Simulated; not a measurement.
# F11Hf2VNa, r2SCAN: a self-consistent calculation at fixed positions

Program: an electronic-structure code (development build), plane waves with its own PAW datasets. The cell is a slab in vacuum. It was generated, and needn't be a real material.

## Input

Lengths are in Å, energies in eV and positions fractional. Keys for the starting density, mixing and convergence are left out.

```yaml
crystal:
  lattice:
    - [5.643914, 0.0, 0.0]
    - [2.76493, -7.099548, 0.0]
    - [0.0, 0.0, 21.16203535]
  atoms:
    - { symbol: F, position: [0.298718, 0.925961, 0.41843338] }
    - { symbol: F, position: [0.834588, 0.244021, 0.53433293] }
    - { symbol: Hf, position: [0.565609, 0.859656, 0.47841218] }
    - { symbol: Hf, position: [0.552814, 0.321325, 0.47327932] }
    - { symbol: V, position: [0.146643, 0.692069, 0.5922757] }
    - { symbol: F, position: [0.566641, 0.587479, 0.47659008] }
    - { symbol: F, position: [0.35194, 0.83175, 0.54601871] }
    - { symbol: F, position: [0.291052, 0.46443, 0.54297426] }
    - { symbol: F, position: [0.795349, 0.330527, 0.40166269] }
    - { symbol: F, position: [0.822154, 0.719365, 0.40769627] }
    - { symbol: F, position: [0.434163, 0.127247, 0.51561104] }
    - { symbol: F, position: [0.709455, 0.04518, 0.43474597] }
    - { symbol: Na, position: [0.152269, 0.190374, 0.59833731] }
    - { symbol: F, position: [0.269824, 0.392593, 0.41504811] }
    - { symbol: F, position: [0.856574, 0.783051, 0.53839835] }
kpoints:
  mp_grid: { grid: [4, 3, 1], shift: [0.5, 0.0, 0.0] }
magnetization:
  spin_polarized: false
scf:
  occupations: { method: methfessel_paxton, width: 0.0819 }
  lower_state_search: "off"
hamiltonian:
  pseudopotentials: { kind: paw }
  xc: r2scan
efield:
  axis: 3
  dipole_correction: true
basis:
  ecutwfc: 500
```

## Result

- Free energy: -44790.6001 eV per cell, -2986.0400 eV per atom (its zero depends on the PAW datasets)
- Energy extrapolated to zero smearing: -44790.5961 eV per cell
- Valence electrons: 151
- k-points at the start of the run: 6
- Spin: not polarised

Electrons near each atom are the smooth valence density's integral over a sphere (radii in Å: F 0.96, Hf 1.40, V 1.40, Na 1.40). The spheres may overlap, only waves up to 11 Å⁻¹ are summed, and the values aren't ionic charges.

| Atom | Electrons |
|---|---|
| F 1 | 6.75 |
| F 2 | 6.79 |
| Hf 3 | 24.72 |
| Hf 4 | 24.52 |
| V 5 | 12.08 |
| F 6 | 6.82 |
| F 7 | 6.82 |
| F 8 | 6.77 |
| F 9 | 6.63 |
| F 10 | 6.62 |
| F 11 | 6.86 |
| F 12 | 6.77 |
| Na 13 | 8.23 |
| F 14 | 6.73 |
| F 15 | 6.81 |

Long-wave Fourier components of the smooth valence density, as its integral over the cell times exp(-iG·r), in electrons:

| h k l | d, Å | Re | Im |
|---|---|---|---|
| 0 0 1 | 21.162 | -140 | -6.99 |
| 0 0 2 | 10.581 | 109 | 13.1 |
| 0 1 0 | 7.099 | 3.43 | 0.69 |
| 0 0 3 | 7.054 | -69.2 | -17.0 |
| 0 1 1 | 6.731 | -8.22 | -0.79 |
| 0 1 -1 | 6.731 | 0.28 | -0.16 |
| 0 1 2 | 5.895 | 12.4 | 0.79 |
| 0 1 -2 | 5.895 | -2.01 | -0.84 |
| 0 0 4 | 5.290 | 31.4 | 18.1 |
| 1 0 0 | 5.259 | -39.6 | 5.97 |
| 1 1 0 | 5.230 | -4.52 | 10.5 |
| 1 0 1 | 5.104 | 56.0 | 4.42 |
| 1 0 -1 | 5.104 | 25.9 | -19.6 |
| 1 1 1 | 5.077 | 3.14 | -7.44 |

This state isn't known to be the ground state.
